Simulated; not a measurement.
# Hf2Ge2Te8, r2SCAN: a self-consistent calculation at fixed positions

Program: an electronic-structure code (development build), plane waves with its own PAW datasets. The cell matches entry 2218123 of the Crystallography Open Database, at 1.018 times its volume per atom.

## Input

Lengths are in Å, energies in eV and positions fractional. Keys for the starting density, mixing and convergence are left out.

```yaml
crystal:
  lattice:
    - [4.0032, 0.0, 0.0]
    - [2.0016, -8.023965, 0.0]
    - [0.0, 0.0, -11.038396]
  atoms:
    - { symbol: Hf, position: [0.65202, 0.69596, 0.7718] }
    - { symbol: Hf, position: [0.34798, 0.30404, 0.2718] }
    - { symbol: Ge, position: [0.22772, 0.54456, 0.46122] }
    - { symbol: Ge, position: [0.77228, 0.45544, 0.96122] }
    - { symbol: Te, position: [0.01673, 0.96654, 0.74311] }
    - { symbol: Te, position: [0.98327, 0.03346, 0.24311] }
    - { symbol: Te, position: [0.10126, 0.79748, 0.96034] }
    - { symbol: Te, position: [0.89874, 0.20252, 0.46034] }
    - { symbol: Te, position: [0.27773, 0.44454, 0.69586] }
    - { symbol: Te, position: [0.72227, 0.55546, 0.19586] }
    - { symbol: Te, position: [0.38127, 0.23746, 0.99983] }
    - { symbol: Te, position: [0.61873, 0.76254, 0.49983] }
kpoints:
  mp_grid: { grid: [5, 3, 2], shift: [0.0, 0.0, 0.0] }
magnetization:
  spin_polarized: false
scf:
  occupations: { method: gaussian, width: 0.0151 }
  lower_state_search: "off"
hamiltonian:
  pseudopotentials: { kind: paw }
  xc: r2scan
basis:
  ecutwfc: 500
```

## Result

- Free energy: -96036.7998 eV per cell, -8003.0667 eV per atom (its zero depends on the PAW datasets)
- Energy extrapolated to zero smearing: -96036.7998 eV per cell
- Valence electrons: 208
- k-points at the start of the run: 16
- Spin: not polarised

Electrons near each atom are the smooth valence density's integral over a sphere (radii in Å: Hf 1.40, Ge 1.40, Te 1.40). The spheres may overlap, only waves up to 11 Å⁻¹ are summed, and the values aren't ionic charges.

| Atom | Electrons |
|---|---|
| Hf 1 | 23.82 |
| Hf 2 | 23.82 |
| Ge 3 | 12.84 |
| Ge 4 | 12.84 |
| Te 5 | 14.11 |
| Te 6 | 14.11 |
| Te 7 | 14.13 |
| Te 8 | 14.13 |
| Te 9 | 14.19 |
| Te 10 | 14.19 |
| Te 11 | 14.15 |
| Te 12 | 14.15 |

Long-wave Fourier components of the smooth valence density, as its integral over the cell times exp(-iG·r), in electrons:

| h k l | d, Å | Re | Im |
|---|---|---|---|
| 0 1 0 | 8.024 | -29.4 | 0.00 |
| 0 1 1 | 6.490 | -45.4 | 0.12 |
| 0 1 -1 | 6.490 | 45.4 | 0.12 |
| 0 0 2 | 5.519 | -19.2 | 17.4 |
| 0 1 2 | 4.547 | -3.63 | 1.77 |
| 0 1 -2 | 4.547 | -3.63 | -1.77 |
| 0 2 0 | 4.012 | -15.9 | 0.00 |
| 1 0 0 | 3.884 | -0.10 | 0.00 |
| 1 1 0 | 3.884 | -0.10 | 0.00 |
| 0 2 1 | 3.771 | -3.81 | 11.1 |
| 0 2 -1 | 3.771 | 3.81 | 11.1 |
| 1 0 1 | 3.664 | -10.6 | 4.74 |
| 1 0 -1 | 3.664 | 10.6 | 4.74 |
| 1 1 1 | 3.664 | 10.6 | -4.74 |

This state isn't known to be the ground state.
